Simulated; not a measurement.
# Mg6Tl2Pb2, a composed functional: a self-consistent calculation at fixed positions

Program: an electronic-structure code (development build), plane waves with its own PAW datasets. The cell is a known structure type with other elements put in, at an estimated volume, with no exact symmetry. It was generated, and needn't be a real material.

## Input

Lengths are in Å, energies in eV and positions fractional. Keys for the starting density, mixing and convergence are left out.

```yaml
crystal:
  lattice:
    - [3.90295933, 0.00461703, 0.00840299]
    - [1.94405031, -6.26145548, 0.00388439]
    - [-0.02154275, -0.00050534, -10.01094679]
  atoms:
    - { symbol: Mg, position: [0.953082, 0.124496, 0.747117] }
    - { symbol: Mg, position: [0.084199, 0.880251, 0.266662] }
    - { symbol: Tl, position: [0.278028, 0.530381, 0.741239] }
    - { symbol: Tl, position: [0.771067, 0.451696, 0.254034] }
    - { symbol: Mg, position: [0.643518, 0.693497, 0.949025] }
    - { symbol: Mg, position: [0.3537, 0.274606, 0.480694] }
    - { symbol: Mg, position: [0.342795, 0.304734, 0.047828] }
    - { symbol: Mg, position: [0.652869, 0.760783, 0.564535] }
    - { symbol: Pb, position: [0.003619, 0.04315, 0.012029] }
    - { symbol: Pb, position: [0.998219, 0.051488, 0.504468] }
kpoints:
  mp_grid: { grid: [5, 3, 2], shift: [0.5, 0.5, 0.5] }
magnetization:
  spin_polarized: false
scf:
  occupations: { method: cold, width: 0.2356 }
  lower_state_search: "off"
hamiltonian:
  pseudopotentials: { kind: paw }
  xc: { exchange: { b88: 0.7, slater: 0.3 }, correlation: pbe }
basis:
  ecutwfc: 420
```

## Result

- Free energy: -57832.0219 eV per cell, -5783.2022 eV per atom (its zero depends on the PAW datasets)
- Energy extrapolated to zero smearing: -57832.0169 eV per cell
- Valence electrons: 114
- k-points at the start of the run: 15
- Spin: not polarised

Electrons near each atom are the smooth valence density's integral over a sphere (radii in Å: Mg 1.40, Tl 1.40, Pb 1.40). The spheres may overlap, only waves up to 11 Å⁻¹ are summed, and the values aren't ionic charges.

| Atom | Electrons |
|---|---|
| Mg 1 | 9.01 |
| Mg 2 | 8.88 |
| Tl 3 | 11.37 |
| Tl 4 | 11.32 |
| Mg 5 | 8.80 |
| Mg 6 | 9.30 |
| Mg 7 | 9.09 |
| Mg 8 | 8.92 |
| Pb 9 | 12.35 |
| Pb 10 | 12.61 |

Long-wave Fourier components of the smooth valence density, as its integral over the cell times exp(-iG·r), in electrons:

| h k l | d, Å | Re | Im |
|---|---|---|---|
| 0 0 1 | 10.011 | -2.28 | 2.21 |
| 0 1 0 | 6.264 | 7.33 | -8.37 |
| 0 1 1 | 5.310 | -7.40 | -0.10 |
| 0 1 -1 | 5.310 | -2.05 | 1.15 |
| 0 0 2 | 5.005 | 12.7 | -5.28 |
| 0 1 2 | 3.910 | 16.2 | -7.87 |
| 0 1 -2 | 3.910 | 21.4 | -5.48 |
| 1 0 0 | 3.729 | 13.9 | -1.99 |
| 1 1 0 | 3.724 | 15.7 | -6.60 |
| 1 0 -1 | 3.499 | -3.64 | 3.68 |
| 1 1 -1 | 3.495 | 6.30 | -1.01 |
| 1 0 1 | 3.490 | 2.25 | -3.34 |
| 1 1 1 | 3.486 | -2.23 | -3.65 |
| 0 0 3 | 3.337 | 3.61 | 3.16 |

This state isn't known to be the ground state.
